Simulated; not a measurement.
# S6PdTa2, PBE0: a self-consistent calculation at fixed positions

Program: an electronic-structure code (development build), plane waves with its own PAW datasets. The cell is strained, with displaced atoms. It was generated, and needn't be a real material.

## Input

Lengths are in Å, energies in eV and positions fractional. Keys for the starting density, mixing and convergence are left out.

```yaml
crystal:
  lattice:
    - [-0.006063, 3.261926, 4.4e-05]
    - [5.874774, -1.641884, 0.004951]
    - [-1.577428, 1.633755, -8.962564]
  atoms:
    - { symbol: S, position: [0.95671, 0.76101, 0.792868] }
    - { symbol: S, position: [0.074021, 0.260414, 0.256628] }
    - { symbol: Pd, position: [0.937814, 0.011121, 0.995674] }
    - { symbol: S, position: [0.834469, 0.725019, 0.118055] }
    - { symbol: S, position: [0.128679, 0.267678, 0.877605] }
    - { symbol: Ta, position: [0.346243, 0.910972, 0.27422] }
    - { symbol: Ta, position: [0.694846, 0.110807, 0.718782] }
    - { symbol: S, position: [0.363382, 0.188718, 0.511555] }
    - { symbol: S, position: [0.536744, 0.77496, 0.450887] }
kpoints:
  mp_grid: { grid: [4, 2, 1], shift: [0, 0, 0] }
magnetization:
  spin_polarized: false
scf:
  occupations: { method: cold, width: 0.0193 }
hamiltonian:
  pseudopotentials: { kind: paw }
  xc: pbe0
basis:
  ecutwfc: 420
```

## Result

The hybrid ran on the mesh above. Its free energy and density were then corrected to a 6×3×2 mesh, by adding the change that a PBE run showed between the two meshes.

- Free energy: -32254.8839 eV per cell, -3583.8760 eV per atom (its zero depends on the PAW datasets)
- Valence electrons: 80
- k-points at the start of the run: 6
- Spin: not polarised

Electrons near each atom are the smooth valence density's integral over a sphere (radii in Å: S 1.32, Pd 1.40, Ta 1.40). The spheres may overlap, only waves up to 11 Å⁻¹ are summed, and the values aren't ionic charges.

| Atom | Electrons |
|---|---|
| S 1 | 5.40 |
| S 2 | 5.26 |
| Pd 3 | 18.13 |
| S 4 | 5.82 |
| S 5 | 6.25 |
| Ta 6 | 11.51 |
| Ta 7 | 11.28 |
| S 8 | 5.45 |
| S 9 | 5.47 |

Long-wave Fourier components of the smooth valence density, as its integral over the cell times exp(-iG·r), in electrons:

| h k l | d, Å | Re | Im |
|---|---|---|---|
| 0 0 1 | 8.961 | 11.4 | -1.02 |
| 0 1 0 | 5.782 | 33.9 | -1.98 |
| 0 1 -1 | 5.296 | -1.07 | 0.53 |
| 0 1 1 | 4.514 | 18.7 | 0.84 |
| 0 0 2 | 4.481 | -2.29 | 4.35 |
| 0 1 -2 | 3.884 | 2.95 | -0.81 |
| 0 1 2 | 3.277 | 2.48 | 0.73 |
| 1 -1 1 | 3.120 | 11.6 | 4.72 |
| 1 0 0 | 3.115 | 8.84 | 3.71 |
| 1 -1 0 | 3.071 | 6.20 | 6.61 |
| 1 0 1 | 3.065 | 9.12 | 9.13 |
| 0 0 3 | 2.987 | 8.78 | 0.55 |
| 0 2 -1 | 2.903 | -0.70 | 0.37 |
| 0 2 0 | 2.891 | 1.36 | -2.62 |

This state isn't known to be the ground state.
